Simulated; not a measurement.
# Pt4Bi2, a composed functional: a self-consistent calculation at fixed positions

Program: an electronic-structure code (development build), plane waves with its own PAW datasets. The cell is a known structure type with other elements put in, then strained and with its atoms displaced. It was generated, and needn't be a real material.

## Input

Lengths are in Å, energies in eV and positions fractional. Keys for the starting density, mixing and convergence are left out.

```yaml
crystal:
  lattice:
    - [0.003331, 4.025432, 3.917427]
    - [4.040993, -0.028522, 3.94928]
    - [4.04885, 4.065142, -0.036379]
  atoms:
    - { symbol: Pt, position: [0.602458, 0.628873, 0.588835] }
    - { symbol: Pt, position: [0.0986, 0.593399, 0.584597] }
    - { symbol: Pt, position: [0.560699, 0.712063, 0.110329] }
    - { symbol: Pt, position: [0.657383, 0.081318, 0.670772] }
    - { symbol: Bi, position: [0.985509, 0.016398, 0.985458] }
    - { symbol: Bi, position: [0.229961, 0.272848, 0.224508] }
kpoints:
  mp_grid: { grid: [2, 2, 2], shift: [0, 0, 0] }
magnetization:
  spin_polarized: false
scf:
  occupations: { method: fermi_dirac }
hamiltonian:
  pseudopotentials: { kind: paw }
  xc:
    exchange: pbe
    correlation: pbe
    exx: { coeff: 0.414, omega: 0.155 }
basis:
  ecutwfc: 420
```

## Result

The hybrid ran on the mesh above. Its free energy and density were then corrected to a 4×4×4 mesh, by adding the change that a PBE run showed between the two meshes.

- Free energy: -74910.9985 eV per cell, -12485.1664 eV per atom (its zero depends on the PAW datasets)
- Valence electrons: 102
- k-points at the start of the run: 8
- Spin: not polarised

Electrons near each atom are the smooth valence density's integral over a sphere (radii in Å: Pt 1.40, Bi 1.40). The spheres may overlap, only waves up to 11 Å⁻¹ are summed, and the values aren't ionic charges.

| Atom | Electrons |
|---|---|
| Pt 1 | 16.89 |
| Pt 2 | 16.92 |
| Pt 3 | 17.09 |
| Pt 4 | 17.07 |
| Bi 5 | 12.57 |
| Bi 6 | 12.57 |

Long-wave Fourier components of the smooth valence density, as its integral over the cell times exp(-iG·r), in electrons:

| h k l | d, Å | Re | Im |
|---|---|---|---|
| 0 0 1 | 4.671 | -7.83 | 8.62 |
| 0 1 0 | 4.659 | -3.44 | 13.4 |
| 1 1 1 | 4.614 | -9.72 | -6.88 |
| 1 0 0 | 4.610 | -8.77 | 7.80 |
| 1 0 1 | 4.059 | -13.3 | -1.32 |
| 0 1 1 | 4.043 | 14.8 | -0.06 |
| 1 1 0 | 3.951 | -6.06 | -0.59 |
| 1 1 2 | 2.869 | 11.0 | 0.32 |
| 1 -1 0 | 2.861 | 11.0 | 18.7 |
| 0 1 -1 | 2.856 | 17.6 | -6.15 |
| 1 0 -1 | 2.827 | 15.0 | -2.51 |
| 1 2 1 | 2.824 | 10.0 | -2.31 |
| 2 1 1 | 2.808 | 16.7 | -9.50 |
| 1 0 2 | 2.454 | 14.3 | 15.7 |

This state isn't known to be the ground state.
